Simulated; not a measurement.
# F4Au4Br4H4, a composed functional: a self-consistent calculation at fixed positions

Program: an electronic-structure code (development build), plane waves with its own PAW datasets. The cell is a known structure type with other elements put in, at an estimated volume. It was generated, and needn't be a real material.

## Input

Lengths are in Å, energies in eV and positions fractional. Keys for the starting density, mixing and convergence are left out.

```yaml
crystal:
  lattice:
    - [6.449399, 0.0, 0.0]
    - [0.0, 7.757285, 0.0]
    - [-2.402143, 0.0, 5.686676]
  atoms:
    - { symbol: F, position: [0.3721, 0.38357, 0.7381] }
    - { symbol: F, position: [0.1279, 0.88357, 0.2619] }
    - { symbol: F, position: [0.6279, 0.61643, 0.2619] }
    - { symbol: F, position: [0.8721, 0.11643, 0.7381] }
    - { symbol: Au, position: [0.25725, 0.1225, 0.99112] }
    - { symbol: Au, position: [0.24275, 0.6225, 0.00888] }
    - { symbol: Au, position: [0.74275, 0.8775, 0.00888] }
    - { symbol: Au, position: [0.75725, 0.3775, 0.99112] }
    - { symbol: Br, position: [0.1611, 0.36452, 0.1783] }
    - { symbol: Br, position: [0.3389, 0.86452, 0.8217] }
    - { symbol: Br, position: [0.8389, 0.63548, 0.8217] }
    - { symbol: Br, position: [0.6611, 0.13548, 0.1783] }
    - { symbol: H, position: [0.208722, 0.370302, 0.383113] }
    - { symbol: H, position: [0.291278, 0.870302, 0.616887] }
    - { symbol: H, position: [0.791278, 0.629698, 0.616887] }
    - { symbol: H, position: [0.708722, 0.129698, 0.383113] }
kpoints:
  mp_grid: { grid: [3, 3, 3], shift: [0.0, 0.0, 0.0] }
magnetization:
  spin_polarized: false
scf:
  occupations: { method: methfessel_paxton, width: 0.0225 }
  lower_state_search: "off"
hamiltonian:
  pseudopotentials: { kind: paw }
  xc: { exchange: b88, correlation: lyp }
basis:
  ecutwfc: 420
```

## Result

- Free energy: -67170.0463 eV per cell, -4198.1279 eV per atom (its zero depends on the PAW datasets)
- Energy extrapolated to zero smearing: -67170.0463 eV per cell
- Valence electrons: 136
- k-points at the start of the run: 10
- Spin: not polarised

Electrons near each atom are the smooth valence density's integral over a sphere (radii in Å: F 0.96, Au 1.40, Br 1.40, H 0.66). The spheres may overlap, only waves up to 11 Å⁻¹ are summed, and the values aren't ionic charges.

| Atom | Electrons |
|---|---|
| F 1 | 6.62 |
| F 2 | 6.62 |
| F 3 | 6.62 |
| F 4 | 6.62 |
| Au 5 | 18.00 |
| Au 6 | 18.00 |
| Au 7 | 18.00 |
| Au 8 | 18.00 |
| Br 9 | 6.88 |
| Br 10 | 6.88 |
| Br 11 | 6.88 |
| Br 12 | 6.88 |
| H 13 | 0.97 |
| H 14 | 0.97 |
| H 15 | 0.97 |
| H 16 | 0.97 |

Long-wave Fourier components of the smooth valence density, as its integral over the cell times exp(-iG·r), in electrons:

| h k l | d, Å | Re | Im |
|---|---|---|---|
| 0 0 1 | 5.687 | 70.1 | 0.00 |
| 1 1 0 | 4.717 | 4.21 | 0.00 |
| 1 -1 0 | 4.717 | 4.21 | 0.00 |
| 0 1 1 | 4.586 | 5.53 | 0.00 |
| 0 1 -1 | 4.586 | -5.53 | 0.00 |
| 1 1 -1 | 4.350 | -4.22 | 0.00 |
| 1 -1 -1 | 4.350 | -4.22 | 0.00 |
| 0 2 0 | 3.879 | 2.22 | 0.00 |
| 1 2 0 | 3.248 | -20.5 | 0.00 |
| 1 -2 0 | 3.248 | 20.5 | 0.00 |
| 0 2 1 | 3.204 | 0.81 | 0.00 |
| 0 2 -1 | 3.204 | 0.81 | 0.00 |
| 2 0 -1 | 3.192 | -16.0 | 0.00 |
| 1 1 1 | 3.180 | -7.25 | 0.00 |

This state isn't known to be the ground state.
